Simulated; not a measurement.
# Se2O4, a composed functional: a self-consistent calculation at fixed positions

Program: an electronic-structure code (development build), plane waves with its own PAW datasets. The cell is a known structure type with other elements put in, at an estimated volume. It was generated, and needn't be a real material.

## Input

Lengths are in Å, energies in eV and positions fractional. Keys for the starting density, mixing and convergence are left out.

```yaml
crystal:
  lattice:
    - [-6.319138, 0.0, 0.0]
    - [0.0, -3.091901, 3.196005]
    - [0.0, 3.091901, 3.196005]
  atoms:
    - { symbol: Se, position: [0.0, 0.0, 0.0] }
    - { symbol: Se, position: [0.5, 0.5, 0.5] }
    - { symbol: O, position: [0.86, 0.968, 0.268] }
    - { symbol: O, position: [0.14, 0.268, 0.968] }
    - { symbol: O, position: [0.64, 0.468, 0.768] }
    - { symbol: O, position: [0.36, 0.768, 0.468] }
kpoints:
  mp_grid: { grid: [2, 3, 3], shift: [0, 0, 0] }
magnetization:
  spin_polarized: false
scf:
  occupations: { method: cold, width: 0.0109 }
hamiltonian:
  pseudopotentials: { kind: paw }
  xc: { exchange: pbesol, correlation: pbesol, exx: { coeff: 0.317 } }
basis:
  ecutwfc: 420
```

## Result

The hybrid ran on the mesh above. Its free energy and density were then corrected to a 3×4×4 mesh, by adding the change that a PBEsol run showed between the two meshes.

- Free energy: -13127.2520 eV per cell, -2187.8753 eV per atom (its zero depends on the PAW datasets)
- Valence electrons: 56
- k-points at the start of the run: 8
- Spin: not polarised

Electrons near each atom are the smooth valence density's integral over a sphere (radii in Å: Se 1.40, O 0.95). The spheres may overlap, only waves up to 11 Å⁻¹ are summed, and the values aren't ionic charges.

| Atom | Electrons |
|---|---|
| Se 1 | 17.84 |
| Se 2 | 17.84 |
| O 3 | 5.99 |
| O 4 | 5.99 |
| O 5 | 5.99 |
| O 6 | 5.99 |

Long-wave Fourier components of the smooth valence density, as the integral over the cell of the density times exp(-iG·r), in electrons:

| h k l | d, Å | Re | Im |
|---|---|---|---|
| 1 0 1 | 3.635 | 29.0 | -4.86 |
| 1 0 -1 | 3.635 | 29.0 | 4.86 |
| 1 1 0 | 3.635 | 29.0 | -4.86 |
| 1 -1 0 | 3.635 | 29.0 | 4.86 |
| 0 1 1 | 3.196 | 23.5 | -18.3 |
| 2 0 0 | 3.160 | 18.5 | 0.00 |
| 0 1 -1 | 3.092 | 16.1 | 0.00 |
| 1 1 -1 | 2.777 | -12.7 | 0.00 |
| 1 -1 1 | 2.777 | 12.7 | 0.00 |
| 2 0 1 | 2.575 | 9.53 | -8.66 |
| 2 0 -1 | 2.575 | -9.53 | -8.66 |
| 2 1 0 | 2.575 | -9.53 | 8.66 |
| 2 -1 0 | 2.575 | 9.53 | 8.66 |
| 2 1 1 | 2.247 | 17.0 | 2.77 |

This state isn't known to be the ground state.
